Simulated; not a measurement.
# Mn2Ni, PBE with spin-orbit coupling: a self-consistent calculation at fixed positions

Program: an electronic-structure code (development build), plane waves with its own PAW datasets. The cell is a known structure type with other elements put in, at an estimated volume. It was generated, and needn't be a real material.

## Input

Lengths are in Å, energies in eV and positions fractional. Keys for the starting density, mixing and convergence are left out.

```yaml
crystal:
  lattice:
    - [2.68351055, 0.0, 0.0]
    - [-1.34175527, 2.32398831, 0.0]
    - [0.0, 0.0, 6.57309808]
  atoms:
    - { symbol: Mn, position: [0.0, 0.0, 0.0], spin: 2.48, spin_axis: [0.0, 0.0, 1.0] }
    - { symbol: Ni, position: [0.333333333, 0.666666667, 0.333333333], spin: 1.1, spin_axis: [0.78519, 0.0, 0.61926] }
    - { symbol: Mn, position: [0.666666667, 0.333333333, 0.666666667], spin: 2.48, spin_axis: [0.97247, 0.0, -0.23303] }
kpoints:
  mp_grid: { grid: [8, 8, 3], shift: [0.0, 0.0, 0.0] }
magnetization:
  noncollinear: true
  spin_orbit: true
scf:
  occupations: { method: fermi_dirac }
hamiltonian:
  pseudopotentials: { kind: paw_fr }
  xc: pbe
basis:
  ecutwfc: 420
```

## Result

The moments were held by a constraint that the input above leaves out: spin_locking {"lock_directions": true}.

- Free energy: -13637.2594 eV per cell, -4545.7531 eV per atom (its zero depends on the PAW datasets)
- Energy extrapolated to zero smearing: -13637.1878 eV per cell
- Valence electrons: 48
- k-points at the start of the run: 192
- Spin: spinor wavefunctions
- Total spin moment of the cell: about (3.4, 0.0, 2.7) μB

Electrons near each atom are the smooth valence density's integral over a sphere (radii in Å: Mn 1.40, Ni 1.38). The spheres may overlap, only waves up to 11 Å⁻¹ are summed, and the values aren't ionic charges. The spin moments are the program's own, under a smooth weight round each atom that overlaps its neighbours', so an atom can show some of a neighbour's spin and they needn't add up to the total.

| Atom | Electrons | Spin moment (x, y, z), μB |
|---|---|---|
| Mn 1 | 14.50 | 0.02, 0.00, 2.89 |
| Ni 2 | 17.58 | 0.36, 0.00, 0.29 |
| Mn 3 | 14.50 | 2.81, 0.00, -0.66 |

Long-wave Fourier components of the smooth valence density, as its integral over the cell times exp(-iG·r), in electrons:

| h k l | d, Å | Re | Im |
|---|---|---|---|
| 0 0 1 | 6.573 | -1.56 | -2.70 |
| 0 0 2 | 3.287 | -1.63 | 2.83 |
| 1 0 0 | 2.324 | -1.56 | -2.70 |
| 0 1 0 | 2.324 | -1.56 | 2.70 |
| 1 -1 0 | 2.324 | -1.56 | 2.70 |
| 1 0 1 | 2.191 | -1.54 | 2.67 |
| 1 0 -1 | 2.191 | 27.5 | 0.00 |
| 0 1 1 | 2.191 | 27.5 | 0.00 |
| 0 1 -1 | 2.191 | -1.54 | -2.67 |
| 1 -1 1 | 2.191 | 27.5 | 0.00 |
| 1 -1 -1 | 2.191 | -1.54 | -2.67 |
| 0 0 3 | 2.191 | 27.5 | 0.00 |
| 1 0 2 | 1.897 | 24.1 | 0.00 |
| 1 0 -2 | 1.897 | -1.44 | 2.50 |
